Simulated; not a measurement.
# Se6P2Tl2, a composed functional: a self-consistent calculation at fixed positions

Program: an electronic-structure code (development build), plane waves with its own PAW datasets. The cell is a known structure type with other elements put in, then strained and with its atoms displaced. It was generated, and needn't be a real material.

## Input

Lengths are in Å, energies in eV and positions fractional. Keys for the starting density, mixing and convergence are left out.

```yaml
crystal:
  lattice:
    - [-0.125007, 7.283214, 0.152174]
    - [4.410883, -3.613973, 4.595199]
    - [4.180435, 3.470103, -4.502466]
  atoms:
    - { symbol: Se, position: [0.471805, 0.229531, 0.277367] }
    - { symbol: Se, position: [0.507615, 0.730588, 0.680329] }
    - { symbol: P, position: [0.342821, 0.297069, 0.655667] }
    - { symbol: P, position: [0.663896, 0.62244, 0.349263] }
    - { symbol: Tl, position: [0.005519, 0.723143, 0.737189] }
    - { symbol: Tl, position: [0.982489, 0.28265, 0.27098] }
    - { symbol: Se, position: [0.458579, 0.219952, 0.777158] }
    - { symbol: Se, position: [0.035826, 0.246879, 0.759647] }
    - { symbol: Se, position: [0.525113, 0.777791, 0.223468] }
    - { symbol: Se, position: [0.029363, 0.783478, 0.229473] }
kpoints:
  mp_grid: { grid: [3, 3, 3], shift: [0.0, 0.5, 0.0] }
magnetization:
  spin_polarized: false
scf:
  occupations: { method: gaussian, width: 0.0123 }
  lower_state_search: "off"
hamiltonian:
  pseudopotentials: { kind: paw }
  xc: { exchange: { slater: 0.7, rpbe: 0.3 }, correlation: pbe }
basis:
  ecutwfc: 420
```

## Result

- Free energy: -56097.6077 eV per cell, -5609.7608 eV per atom (its zero depends on the PAW datasets)
- Energy extrapolated to zero smearing: -56097.6074 eV per cell
- Valence electrons: 132
- k-points at the start of the run: 14
- Spin: not polarised

Electrons near each atom are the smooth valence density's integral over a sphere (radii in Å: Se 1.40, P 1.39, Tl 1.40). The spheres may overlap, only waves up to 11 Å⁻¹ are summed, and the values aren't ionic charges.

| Atom | Electrons |
|---|---|
| Se 1 | 14.87 |
| Se 2 | 14.97 |
| P 3 | 6.48 |
| P 4 | 4.87 |
| Tl 5 | 11.09 |
| Tl 6 | 11.08 |
| Se 7 | 15.53 |
| Se 8 | 15.41 |
| Se 9 | 14.81 |
| Se 10 | 15.01 |

Long-wave Fourier components of the smooth valence density, as its integral over the cell times exp(-iG·r), in electrons:

| h k l | d, Å | Re | Im |
|---|---|---|---|
| 0 1 0 | 6.364 | 0.64 | -1.08 |
| 0 0 1 | 6.218 | -7.73 | -0.98 |
| 1 0 0 | 5.840 | -10.8 | -8.18 |
| 1 -1 0 | 5.648 | 9.35 | -2.62 |
| 1 -1 1 | 5.601 | -10.1 | 3.13 |
| 1 0 1 | 5.458 | 16.0 | 0.31 |
| 0 1 -1 | 4.621 | -9.02 | 2.47 |
| 0 1 1 | 4.293 | 15.9 | -5.63 |
| 2 -1 1 | 3.638 | -2.73 | 7.10 |
| 1 1 0 | 3.611 | -13.7 | -1.96 |
| 1 0 -1 | 3.608 | -2.14 | -1.62 |
| 1 -2 1 | 3.545 | -12.2 | 1.03 |
| 1 -1 -1 | 3.481 | 4.32 | -9.30 |
| 1 -2 0 | 3.476 | 7.55 | -3.01 |

This state isn't known to be the ground state.
